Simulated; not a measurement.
# Ti4O6, PBE: a self-consistent calculation at fixed positions

Program: an electronic-structure code (development build), plane waves with its own PAW datasets. The cell matches entry 1010582 of the Crystallography Open Database, at 1.000 times its volume per atom.

## Input

Lengths are in Å, energies in eV and positions fractional. Keys for the starting density, mixing and convergence are left out.

```yaml
crystal:
  lattice:
    - [5.42, 0.0, 0.0]
    - [2.96542, 4.53682, 0.0]
    - [2.96542, 1.6044, 4.24365]
  atoms:
    - { symbol: Ti, position: [0.1, 0.1, 0.1] }
    - { symbol: Ti, position: [0.4, 0.4, 0.4] }
    - { symbol: Ti, position: [0.9, 0.9, 0.9] }
    - { symbol: Ti, position: [0.6, 0.6, 0.6] }
    - { symbol: O, position: [0.7, 0.8, 0.25] }
    - { symbol: O, position: [0.25, 0.7, 0.8] }
    - { symbol: O, position: [0.8, 0.25, 0.7] }
    - { symbol: O, position: [0.3, 0.2, 0.75] }
    - { symbol: O, position: [0.75, 0.3, 0.2] }
    - { symbol: O, position: [0.2, 0.75, 0.3] }
kpoints:
  mp_grid: { grid: [4, 4, 4], shift: [0.5, 0.5, 0.5] }
magnetization:
  spin_polarized: false
scf:
  occupations: { method: fermi_dirac, width: 0.0562 }
  lower_state_search: "off"
hamiltonian:
  pseudopotentials: { kind: paw }
  xc: pbe
basis:
  ecutwfc: 420
```

## Result

- Free energy: -13386.5624 eV per cell, -1338.6562 eV per atom (its zero depends on the PAW datasets)
- Energy extrapolated to zero smearing: -13386.5542 eV per cell
- Valence electrons: 84
- k-points at the start of the run: 10
- Spin: not polarised

Electrons near each atom are the smooth valence density's integral over a sphere (radii in Å: Ti 1.40, O 0.95). The spheres may overlap, only waves up to 11 Å⁻¹ are summed, and the values aren't ionic charges.

| Atom | Electrons |
|---|---|
| Ti 1 | 15.63 |
| Ti 2 | 15.63 |
| Ti 3 | 15.63 |
| Ti 4 | 15.63 |
| O 5 | 6.38 |
| O 6 | 6.38 |
| O 7 | 6.38 |
| O 8 | 6.38 |
| O 9 | 6.38 |
| O 10 | 6.38 |

Long-wave Fourier components of the smooth valence density, as its integral over the cell times exp(-iG·r), in electrons:

| h k l | d, Å | Re | Im |
|---|---|---|---|
| 0 1 1 | 3.732 | 19.7 | 0.00 |
| 1 0 1 | 3.732 | 19.7 | 0.00 |
| 1 1 0 | 3.732 | 19.7 | 0.00 |
| 1 1 2 | 2.704 | -29.3 | 0.00 |
| 1 2 1 | 2.704 | -29.3 | 0.00 |
| 2 1 1 | 2.704 | -29.3 | 0.00 |
| 0 1 -1 | 2.579 | 17.4 | 0.00 |
| 1 0 -1 | 2.579 | 17.4 | 0.00 |
| 1 -1 0 | 2.579 | 17.4 | 0.00 |
| 2 2 2 | 2.264 | -40.3 | 0.00 |
| 0 2 1 | 2.241 | 8.65 | 0.00 |
| 1 0 2 | 2.241 | 8.65 | 0.00 |
| 0 1 2 | 2.241 | -8.65 | 0.00 |
| 1 2 0 | 2.241 | -8.65 | 0.00 |

This state isn't known to be the ground state.
